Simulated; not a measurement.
# Sn3Rh3Dy3, r2SCAN: a self-consistent calculation at fixed positions

Program: an electronic-structure code (development build), plane waves with its own PAW datasets. The cell is a known structure type with other elements put in, then strained and with its atoms displaced. It was generated, and needn't be a real material.

## Input

Lengths are in Å, energies in eV and positions fractional. Keys for the starting density, mixing and convergence are left out.

```yaml
crystal:
  lattice:
    - [3.863225, 6.646242, -0.05226]
    - [-3.857454, 6.64291, -0.037214]
    - [-0.007366, -0.025291, 3.68419]
  atoms:
    - { symbol: Sn, position: [0.721334, 0.265121, 0.491894] }
    - { symbol: Sn, position: [0.261559, 0.00085, 0.497129] }
    - { symbol: Sn, position: [0.979725, 0.731935, 0.498167] }
    - { symbol: Rh, position: [0.338294, 0.343807, 0.51939] }
    - { symbol: Rh, position: [0.668348, 0.675448, 0.486975] }
    - { symbol: Dy, position: [0.402722, 0.578227, 0.016037] }
    - { symbol: Dy, position: [0.594268, 0.005252, 0.01888] }
    - { symbol: Dy, position: [0.011012, 0.404571, 0.014624] }
    - { symbol: Rh, position: [0.01053, 0.999207, 0.979694] }
kpoints:
  mp_grid: { grid: [3, 3, 5], shift: [0.0, 0.0, 0.0] }
magnetization:
  spin_polarized: false
scf:
  occupations: { method: fermi_dirac, width: 0.0234 }
  lower_state_search: standard
hamiltonian:
  pseudopotentials: { kind: paw }
  xc: r2scan
basis:
  ecutwfc: 500
```

## Result

- Free energy: -69209.0844 eV per cell, -7689.8983 eV per atom (its zero depends on the PAW datasets)
- Energy extrapolated to zero smearing: -69209.0372 eV per cell
- Valence electrons: 153
- k-points at the start of the run: 23
- Spin: not polarised

Electrons near each atom are the smooth valence density's integral over a sphere (radii in Å: Sn 1.40, Rh 1.40, Dy 1.40). The spheres may overlap, only waves up to 11 Å⁻¹ are summed, and the values aren't ionic charges.

| Atom | Electrons |
|---|---|
| Sn 1 | 12.40 |
| Sn 2 | 12.40 |
| Sn 3 | 12.42 |
| Rh 4 | 16.40 |
| Rh 5 | 16.30 |
| Dy 6 | 17.92 |
| Dy 7 | 17.90 |
| Dy 8 | 17.89 |
| Rh 9 | 16.33 |

Long-wave Fourier components of the smooth valence density, as its integral over the cell times exp(-iG·r), in electrons:

| h k l | d, Å | Re | Im |
|---|---|---|---|
| 1 0 0 | 6.678 | -2.82 | -0.79 |
| 0 1 0 | 6.673 | -3.00 | -1.28 |
| 1 1 0 | 6.644 | -3.34 | 4.54 |
| 1 -1 0 | 3.860 | 11.1 | 7.82 |
| 2 1 0 | 3.843 | 3.28 | -14.3 |
| 1 2 0 | 3.841 | 8.95 | 0.17 |
| 0 0 1 | 3.684 | 1.64 | -3.16 |
| 2 0 0 | 3.339 | 14.9 | -2.41 |
| 0 2 0 | 3.337 | 17.7 | 1.54 |
| 2 2 0 | 3.322 | 15.5 | 1.50 |
| 1 1 -1 | 3.241 | 9.10 | -1.51 |
| 1 0 -1 | 3.240 | 5.56 | -5.51 |
| 0 1 -1 | 3.230 | 5.05 | -3.92 |
| 0 1 1 | 3.220 | 8.11 | -0.64 |

This state isn't known to be the ground state.
